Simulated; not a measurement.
# Tl2Zn2, r2SCAN: a self-consistent calculation at fixed positions

Program: an electronic-structure code (development build), plane waves with its own PAW datasets. The cell is a known structure type with other elements put in, at an estimated volume. It was generated, and needn't be a real material.

## Input

Lengths are in Å, energies in eV and positions fractional. Keys for the starting density, mixing and convergence are left out.

```yaml
crystal:
  lattice:
    - [2.253382, 3.90297, 0.0]
    - [-2.253382, 3.90297, 0.0]
    - [0.0, 0.0, 7.265384]
  atoms:
    - { symbol: Tl, position: [0.3333, 0.3334, 0.382] }
    - { symbol: Tl, position: [0.6666, 0.6667, 0.882] }
    - { symbol: Zn, position: [0.3333, 0.3334, 0.0] }
    - { symbol: Zn, position: [0.6666, 0.6667, 0.5] }
kpoints:
  mp_grid: { grid: [5, 5, 3], shift: [0.0, 0.0, 0.5] }
magnetization:
  spin_polarized: false
scf:
  occupations: { method: cold, width: 0.1048 }
  lower_state_search: "off"
hamiltonian:
  pseudopotentials: { kind: paw }
  xc: r2scan
basis:
  ecutwfc: 500
```

## Result

- Free energy: -29566.6615 eV per cell, -7391.6654 eV per atom (its zero depends on the PAW datasets)
- Energy extrapolated to zero smearing: -29566.6584 eV per cell
- Valence electrons: 50
- k-points at the start of the run: 18
- Spin: not polarised

Electrons near each atom are the smooth valence density's integral over a sphere (radii in Å: Tl 1.40, Zn 1.40). The spheres may overlap, only waves up to 11 Å⁻¹ are summed, and the values aren't ionic charges.

| Atom | Electrons |
|---|---|
| Tl 1 | 11.29 |
| Tl 2 | 11.29 |
| Zn 3 | 11.10 |
| Zn 4 | 11.10 |

Long-wave Fourier components of the smooth valence density, as its integral over the cell times exp(-iG·r), in electrons:

| h k l | d, Å | Re | Im |
|---|---|---|---|
| 0 1 0 | 3.903 | -18.2 | 0.01 |
| 1 0 0 | 3.903 | -18.2 | -0.01 |
| 1 1 0 | 3.903 | -18.2 | 0.00 |
| 0 0 2 | 3.633 | 19.9 | 16.4 |
| 0 1 1 | 3.438 | -9.19 | -5.56 |
| 0 1 -1 | 3.438 | 9.18 | -5.56 |
| 1 0 1 | 3.438 | -9.18 | -5.56 |
| 1 0 -1 | 3.438 | 9.19 | -5.56 |
| 1 1 1 | 3.438 | 9.19 | 5.56 |
| 1 1 -1 | 3.438 | -9.19 | 5.56 |
| 0 1 2 | 2.659 | -8.38 | -5.97 |
| 0 1 -2 | 2.659 | -8.37 | 5.98 |
| 1 0 2 | 2.659 | -8.37 | -5.98 |
| 1 0 -2 | 2.659 | -8.38 | 5.97 |

This state isn't known to be the ground state.
